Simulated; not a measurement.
# Rb2Ag6Se4, PBE with spin-orbit coupling: a self-consistent calculation at fixed positions

Program: an electronic-structure code (development build), plane waves with its own PAW datasets. The cell is a known structure type with other elements put in, at an estimated volume. It was generated, and needn't be a real material.

## Input

Lengths are in Å, energies in eV and positions fractional. Keys for the starting density, mixing and convergence are left out.

```yaml
crystal:
  lattice:
    - [0.0, 4.395135, 0.0]
    - [8.284548, -2.197568, 0.0]
    - [3.46128, 0.0, -8.311101]
  atoms:
    - { symbol: Rb, position: [0.1369, 0.2738, 0.9542] }
    - { symbol: Rb, position: [0.8631, 0.7262, 0.0458] }
    - { symbol: Ag, position: [0.5903, 0.1806, 0.3615] }
    - { symbol: Ag, position: [0.4097, 0.8194, 0.6385] }
    - { symbol: Se, position: [0.522, 0.044, 0.7704] }
    - { symbol: Se, position: [0.478, 0.956, 0.2296] }
    - { symbol: Ag, position: [0.0566, 0.1132, 0.6005] }
    - { symbol: Ag, position: [0.9434, 0.8868, 0.3995] }
    - { symbol: Se, position: [0.1945, 0.389, 0.3152] }
    - { symbol: Se, position: [0.8055, 0.611, 0.6848] }
    - { symbol: Ag, position: [0.6891, 0.3782, 0.5585] }
    - { symbol: Ag, position: [0.3109, 0.6218, 0.4415] }
kpoints:
  mp_grid: { grid: [4, 3, 2], shift: [0.5, 0.5, 0.5] }
magnetization:
  noncollinear: true
  spin_orbit: true
scf:
  occupations: { method: fermi_dirac, width: 0.0536 }
hamiltonian:
  pseudopotentials: { kind: paw_fr }
  xc: pbe
basis:
  ecutwfc: 420
```

## Result

- Free energy: -73975.1016 eV per cell, -6164.5918 eV per atom (its zero depends on the PAW datasets)
- Energy extrapolated to zero smearing: -73975.1016 eV per cell
- Valence electrons: 196
- k-points at the start of the run: 12
- Spin: spinor wavefunctions, with every site's spin moment under 0.01 μB

Electrons near each atom are the smooth valence density's integral over a sphere (radii in Å: Rb 1.40, Ag 1.40, Se 1.40). The spheres may overlap, only waves up to 11 Å⁻¹ are summed, and the values aren't ionic charges.

| Atom | Electrons |
|---|---|
| Rb 1 | 7.46 |
| Rb 2 | 7.46 |
| Ag 3 | 18.07 |
| Ag 4 | 18.07 |
| Se 5 | 15.06 |
| Se 6 | 15.06 |
| Ag 7 | 18.10 |
| Ag 8 | 18.10 |
| Se 9 | 15.00 |
| Se 10 | 15.00 |
| Ag 11 | 18.06 |
| Ag 12 | 18.06 |

Long-wave Fourier components of the smooth valence density, as its integral over the cell times exp(-iG·r), in electrons:

| h k l | d, Å | Re | Im |
|---|---|---|---|
| 0 0 1 | 8.311 | -78.4 | 0.00 |
| 0 1 0 | 7.648 | 19.9 | 0.00 |
| 0 1 1 | 7.165 | -4.05 | 0.00 |
| 0 1 -1 | 4.785 | 10.2 | 0.00 |
| 0 1 2 | 4.436 | -9.24 | 0.00 |
| 1 0 0 | 4.224 | -17.8 | 0.00 |
| 1 -1 0 | 4.224 | -17.8 | 0.00 |
| 0 0 2 | 4.156 | -6.69 | 0.00 |
| 0 2 1 | 4.128 | 23.2 | 0.00 |
| 1 0 1 | 3.938 | -10.3 | 0.00 |
| 1 -1 -1 | 3.938 | -10.3 | 0.00 |
| 0 2 0 | 3.824 | 2.13 | 0.00 |
| 1 -1 1 | 3.614 | 17.8 | 0.00 |
| 1 0 -1 | 3.614 | 17.8 | 0.00 |

This state isn't known to be the ground state.
